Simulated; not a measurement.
# PBO4, BLYP: a self-consistent calculation at fixed positions

Program: an electronic-structure code (development build), plane waves with its own PAW datasets. The cell is a known structure type with other elements put in, at an estimated volume, with no exact symmetry. It was generated, and needn't be a real material.

## Input

Lengths are in Å, energies in eV and positions fractional. Keys for the starting density, mixing and convergence are left out.

```yaml
crystal:
  lattice:
    - [0.00974916, 4.44869681, -0.00072291]
    - [4.42399233, 0.00974916, -0.01964209]
    - [2.23192479, 2.22977631, -3.37204594]
  atoms:
    - { symbol: P, position: [0.99047, 0.990754, 0.999419] }
    - { symbol: B, position: [0.742954, 0.255825, 0.48673] }
    - { symbol: O, position: [0.399202, 0.259633, 0.750249] }
    - { symbol: O, position: [0.725852, 0.13135, 0.265971] }
    - { symbol: O, position: [0.866899, 0.990854, 0.74937] }
    - { symbol: O, position: [0.000938, 0.6105, 0.261994] }
kpoints:
  mp_grid: { grid: [5, 5, 5], shift: [0.0, 0.0, 0.5] }
magnetization:
  spin_polarized: false
scf:
  occupations: { method: fermi_dirac, width: 0.0124 }
  lower_state_search: "off"
hamiltonian:
  pseudopotentials: { kind: paw }
  xc: blyp
basis:
  ecutwfc: 420
```

## Result

- Free energy: -3196.9674 eV per cell, -532.8279 eV per atom (its zero depends on the PAW datasets)
- Energy extrapolated to zero smearing: -3196.9674 eV per cell
- Valence electrons: 32
- k-points at the start of the run: 63
- Spin: not polarised

Electrons near each atom are the smooth valence density's integral over a sphere (radii in Å: P 1.39, B 1.15, O 0.95). The spheres may overlap, only waves up to 11 Å⁻¹ are summed, and the values aren't ionic charges.

| Atom | Electrons |
|---|---|
| P 1 | 8.97 |
| B 2 | 5.13 |
| O 3 | 5.97 |
| O 4 | 6.00 |
| O 5 | 6.02 |
| O 6 | 6.04 |

Long-wave Fourier components of the smooth valence density, as its integral over the cell times exp(-iG·r), in electrons:

| h k l | d, Å | Re | Im |
|---|---|---|---|
| 0 1 1 | 3.711 | 6.21 | 6.84 |
| 1 0 1 | 3.711 | 6.13 | -6.71 |
| 1 0 0 | 3.710 | 5.58 | 7.22 |
| 0 1 0 | 3.681 | 6.25 | -6.46 |
| 0 0 1 | 3.362 | -0.28 | -0.05 |
| 1 1 1 | 3.144 | -0.52 | 0.56 |
| 1 -1 0 | 3.130 | -0.70 | -0.79 |
| 1 1 2 | 2.304 | 0.61 | -10.8 |
| 1 -1 -1 | 2.298 | 1.89 | -10.8 |
| 1 1 0 | 2.289 | 1.12 | 11.2 |
| 1 -1 1 | 2.284 | 1.74 | 10.8 |
| 2 0 1 | 2.224 | -6.59 | 0.86 |
| 0 2 1 | 2.212 | -6.50 | 0.38 |
| 0 1 2 | 2.006 | -2.06 | 2.87 |

This state isn't known to be the ground state.
